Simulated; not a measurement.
# Sr3V2O8, a composed functional: a self-consistent calculation at fixed positions

Program: an electronic-structure code (development build), plane waves with its own PAW datasets. The cell is strained, with displaced atoms. It was generated, and needn't be a real material.

## Input

Lengths are in Å, energies in eV and positions fractional. Keys for the starting density, mixing and convergence are left out.

```yaml
crystal:
  lattice:
    - [2.92768023, 1.59660955, 6.79905938]
    - [-2.87173075, 1.62276595, 6.76925256]
    - [0.05062687, -3.25206854, 6.79207444]
  atoms:
    - { symbol: Sr, position: [0.9944993, 0.00460177, 0.00185113] }
    - { symbol: Sr, position: [0.79399394, 0.80481112, 0.80447196] }
    - { symbol: Sr, position: [0.21357986, 0.19788953, 0.19329778] }
    - { symbol: V, position: [0.59723396, 0.5881517, 0.60137168] }
    - { symbol: V, position: [0.40978778, 0.40316453, 0.40494374] }
    - { symbol: O, position: [0.67406558, 0.67369857, 0.67664024] }
    - { symbol: O, position: [0.3251922, 0.32075771, 0.32189934] }
    - { symbol: O, position: [0.72658947, 0.24881868, 0.72768013] }
    - { symbol: O, position: [0.74540333, 0.71849999, 0.2399338] }
    - { symbol: O, position: [0.25203446, 0.7212166, 0.71983781] }
    - { symbol: O, position: [0.27090165, 0.7635715, 0.25881631] }
    - { symbol: O, position: [0.75554505, 0.26213164, 0.28179963] }
    - { symbol: O, position: [0.26475509, 0.27321465, 0.75890999] }
kpoints:
  mp_grid: { grid: [4, 4, 4], shift: [0.5, 0.5, 0.5] }
magnetization:
  spin_polarized: false
scf:
  occupations: { method: fermi_dirac }
  lower_state_search: "off"
hamiltonian:
  pseudopotentials: { kind: paw }
  xc: { exchange: rpw86, correlation: none }
basis:
  ecutwfc: 420
```

## Result

- Free energy: -20948.5028 eV per cell, -1611.4233 eV per atom (its zero depends on the PAW datasets)
- Energy extrapolated to zero smearing: -20948.5028 eV per cell
- Valence electrons: 104
- k-points at the start of the run: 32
- Spin: not polarised

Electrons near each atom are the smooth valence density's integral over a sphere (radii in Å: Sr 1.40, V 1.40, O 0.95). The spheres may overlap, only waves up to 11 Å⁻¹ are summed, and the values aren't ionic charges.

| Atom | Electrons |
|---|---|
| Sr 1 | 7.97 |
| Sr 2 | 7.98 |
| Sr 3 | 7.99 |
| V 4 | 15.52 |
| V 5 | 14.98 |
| O 6 | 5.79 |
| O 7 | 5.71 |
| O 8 | 5.79 |
| O 9 | 5.74 |
| O 10 | 5.75 |
| O 11 | 5.71 |
| O 12 | 5.75 |
| O 13 | 5.76 |

Long-wave Fourier components of the smooth valence density, as its integral over the cell times exp(-iG·r), in electrons:

| h k l | d, Å | Re | Im |
|---|---|---|---|
| 1 1 1 | 6.787 | 0.98 | 0.40 |
| 0 1 0 | 4.845 | -13.6 | -0.89 |
| 1 0 0 | 4.828 | -14.0 | 0.51 |
| 0 0 1 | 4.732 | -12.7 | 0.20 |
| 1 0 1 | 4.507 | 7.33 | -1.14 |
| 0 1 1 | 4.447 | 8.19 | -0.47 |
| 1 1 0 | 4.382 | 7.90 | 0.34 |
| 2 1 1 | 3.565 | -15.4 | 0.50 |
| 1 2 1 | 3.548 | -15.4 | -1.76 |
| 1 1 2 | 3.521 | -16.0 | -0.41 |
| 2 2 2 | 3.393 | -22.5 | 0.17 |
| 2 1 2 | 3.174 | 20.6 | -1.01 |
| 1 2 2 | 3.136 | 21.4 | -0.69 |
| 2 2 1 | 3.117 | 20.3 | -1.19 |

This state isn't known to be the ground state.
